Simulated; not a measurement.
# RuAs, PBE: a self-consistent calculation at fixed positions

Program: an electronic-structure code (development build), plane waves with its own PAW datasets. The cell is a known structure type with other elements put in, then strained and with its atoms displaced. It was generated, and needn't be a real material.

## Input

Lengths are in Å, energies in eV and positions fractional. Keys for the starting density, mixing and convergence are left out.

```yaml
crystal:
  lattice:
    - [0.024684, 2.691071, 2.661337]
    - [2.697862, 0.018832, 2.667189]
    - [2.703477, 2.702537, 0.013217]
  atoms:
    - { symbol: Ru, position: [0.990599, 0.028205, 0.995469] }
    - { symbol: As, position: [0.488967, 0.541355, 0.445825] }
kpoints:
  mp_grid: { grid: [6, 6, 6], shift: [0.0, 0.5, 0.0] }
magnetization:
  spin_polarized: false
scf:
  occupations: { method: fermi_dirac }
  lower_state_search: "off"
hamiltonian:
  pseudopotentials: { kind: paw }
  xc: pbe
basis:
  ecutwfc: 420
```

## Result

- Free energy: -10733.8693 eV per cell, -5366.9346 eV per atom (its zero depends on the PAW datasets)
- Energy extrapolated to zero smearing: -10733.8110 eV per cell
- Valence electrons: 31
- k-points at the start of the run: 108
- Spin: not polarised

Electrons near each atom are the smooth valence density's integral over a sphere (radii in Å: Ru 1.40, As 1.40). The spheres may overlap, only waves up to 11 Å⁻¹ are summed, and the values aren't ionic charges.

| Atom | Electrons |
|---|---|
| Ru 1 | 14.93 |
| As 2 | 14.05 |

Long-wave Fourier components of the smooth valence density, as its integral over the cell times exp(-iG·r), in electrons:

| h k l | d, Å | Re | Im |
|---|---|---|---|
| 1 1 1 | 3.114 | -0.19 | -2.47 |
| 0 0 1 | 3.093 | 0.31 | -3.19 |
| 0 1 0 | 3.085 | -0.09 | 0.89 |
| 1 0 0 | 3.076 | -0.28 | -0.12 |
| 0 1 1 | 2.688 | 17.7 | -0.55 |
| 1 0 1 | 2.687 | 17.0 | 4.41 |
| 1 1 0 | 2.658 | 17.4 | -2.73 |
| 1 1 2 | 1.911 | 11.4 | 2.87 |
| 1 2 1 | 1.897 | 11.8 | -2.14 |
| 2 1 1 | 1.892 | 11.8 | 1.30 |
| 1 -1 0 | 1.890 | 11.5 | 3.41 |
| 0 1 -1 | 1.887 | 10.7 | -4.87 |
| 1 0 -1 | 1.883 | 11.7 | -1.63 |
| 1 2 2 | 1.628 | -1.77 | -2.19 |

This state isn't known to be the ground state.
